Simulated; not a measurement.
# Au2Bi4, PBEsol: a self-consistent calculation at fixed positions

Program: an electronic-structure code (development build), plane waves with its own PAW datasets. The cell is a known structure type with other elements put in, then strained and with its atoms displaced. It was generated, and needn't be a real material.

## Input

Lengths are in Å, energies in eV and positions fractional. Keys for the starting density, mixing and convergence are left out.

```yaml
crystal:
  lattice:
    - [-0.012683, -0.039795, 5.753359]
    - [3.771765, -3.773441, 2.894237]
    - [3.746664, 3.735657, -2.910663]
  atoms:
    - { symbol: Au, position: [0.235163, 0.042427, 0.002741] }
    - { symbol: Au, position: [0.805415, 0.99056, 0.04421] }
    - { symbol: Bi, position: [0.634258, 0.508944, 0.819301] }
    - { symbol: Bi, position: [0.183136, 0.165686, 0.498917] }
    - { symbol: Bi, position: [0.341836, 0.510174, 0.211689] }
    - { symbol: Bi, position: [0.812159, 0.821939, 0.503011] }
kpoints:
  mp_grid: { grid: [4, 4, 4], shift: [0.0, 0.0, 0.5] }
magnetization:
  spin_polarized: false
scf:
  occupations: { method: fermi_dirac, width: 0.0136 }
  lower_state_search: "off"
hamiltonian:
  pseudopotentials: { kind: paw }
  xc: pbesol
basis:
  ecutwfc: 420
```

## Result

- Free energy: -74981.9721 eV per cell, -12496.9953 eV per atom (its zero depends on the PAW datasets)
- Energy extrapolated to zero smearing: -74981.9714 eV per cell
- Valence electrons: 98
- k-points at the start of the run: 32
- Spin: not polarised

Electrons near each atom are the smooth valence density's integral over a sphere (radii in Å: Au 1.40, Bi 1.40). The spheres may overlap, only waves up to 11 Å⁻¹ are summed, and the values aren't ionic charges.

| Atom | Electrons |
|---|---|
| Au 1 | 17.79 |
| Au 2 | 17.80 |
| Bi 3 | 12.71 |
| Bi 4 | 12.74 |
| Bi 5 | 12.73 |
| Bi 6 | 12.72 |

Long-wave Fourier components of the smooth valence density, as its integral over the cell times exp(-iG·r), in electrons:

| h k l | d, Å | Re | Im |
|---|---|---|---|
| 0 1 0 | 5.325 | 19.1 | -1.44 |
| 0 0 1 | 5.272 | 15.7 | -5.30 |
| 1 1 -1 | 4.588 | -0.20 | -0.33 |
| 1 0 -1 | 4.579 | 6.24 | 1.94 |
| 1 1 0 | 4.559 | 1.42 | -0.94 |
| 1 0 0 | 4.527 | 1.98 | -1.71 |
| 0 1 1 | 3.759 | 11.2 | -6.18 |
| 0 1 -1 | 3.734 | 11.0 | 0.52 |
| 1 2 -1 | 2.913 | 17.8 | 2.88 |
| 1 2 0 | 2.912 | -26.5 | -0.15 |
| 1 -1 -1 | 2.906 | -17.5 | -0.96 |
| 1 0 -2 | 2.904 | 18.9 | 3.90 |
| 1 1 -2 | 2.901 | -28.7 | -3.99 |
| 1 -1 0 | 2.887 | 32.5 | 0.66 |

This state isn't known to be the ground state.
